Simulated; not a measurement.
# C4H6, a composed functional: a self-consistent calculation at fixed positions

Program: an electronic-structure code (development build), plane waves with its own PAW datasets. The cell is strained, with displaced atoms. It was generated, and needn't be a real material.

## Input

Lengths are in Å, energies in eV and positions fractional. Keys for the starting density, mixing and convergence are left out.

```yaml
crystal:
  lattice:
    - [3.487334, 3.311493, -0.089819]
    - [3.422107, -3.239156, -0.050402]
    - [0.833043, 0.032341, -4.037034]
  atoms:
    - { symbol: C, position: [0.072677, 0.05987, 0.915996] }
    - { symbol: C, position: [0.920171, 0.9278, 0.084822] }
    - { symbol: C, position: [0.269425, 0.286573, 0.71974] }
    - { symbol: C, position: [0.75241, 0.725315, 0.268505] }
    - { symbol: H, position: [0.2679, 0.265393, 0.445687] }
    - { symbol: H, position: [0.71103, 0.724629, 0.538004] }
    - { symbol: H, position: [0.478256, 0.208372, 0.773362] }
    - { symbol: H, position: [0.80641, 0.507702, 0.222198] }
    - { symbol: H, position: [0.514159, 0.781048, 0.23505] }
    - { symbol: H, position: [0.23401, 0.487193, 0.76791] }
kpoints:
  mp_grid: { grid: [2, 2, 3], shift: [0, 0, 0] }
magnetization:
  spin_polarized: false
scf:
  occupations: { method: gaussian, width: 0.117 }
hamiltonian:
  pseudopotentials: { kind: paw }
  xc:
    exchange: pbe
    correlation: pbe
    exx: { coeff: 0.206, omega: 0.128 }
basis:
  ecutwfc: 420
```

## Result

The hybrid ran on the mesh above. Its free energy and density were then corrected to a 4×4×5 mesh, by adding the change that a PBE run showed between the two meshes.

- Free energy: -1096.6178 eV per cell, -109.6618 eV per atom (its zero depends on the PAW datasets)
- Valence electrons: 22
- k-points at the start of the run: 8
- Spin: not polarised

Electrons near each atom are the smooth valence density's integral over a sphere (radii in Å: C 1.06, H 0.66). The spheres may overlap, only waves up to 11 Å⁻¹ are summed, and the values aren't ionic charges.

| Atom | Electrons |
|---|---|
| C 1 | 4.97 |
| C 2 | 5.25 |
| C 3 | 4.67 |
| C 4 | 4.83 |
| H 5 | 0.80 |
| H 6 | 0.87 |
| H 7 | 0.87 |
| H 8 | 0.88 |
| H 9 | 0.77 |
| H 10 | 1.00 |

Long-wave Fourier components of the smooth valence density, as its integral over the cell times exp(-iG·r), in electrons:

| h k l | d, Å | Re | Im |
|---|---|---|---|
| 1 0 0 | 4.738 | 3.88 | 0.07 |
| 0 1 0 | 4.656 | 3.19 | 0.25 |
| 0 0 1 | 4.019 | 3.16 | -0.12 |
| 1 1 0 | 3.369 | -3.82 | 0.67 |
| 1 0 1 | 3.348 | 11.7 | -0.20 |
| 0 1 1 | 3.287 | 11.4 | 0.18 |
| 1 -1 0 | 3.275 | 11.3 | -0.19 |
| 1 1 1 | 2.920 | 2.64 | 0.50 |
| 0 1 -1 | 2.845 | -2.42 | 0.37 |
| 1 0 -1 | 2.843 | -2.76 | 0.69 |
| 1 -1 1 | 2.553 | 1.26 | -0.10 |
| 1 -1 -1 | 2.525 | 2.05 | -0.17 |
| 2 0 0 | 2.369 | -2.16 | 0.76 |
| 1 1 -1 | 2.339 | 5.10 | -0.17 |

This state isn't known to be the ground state.
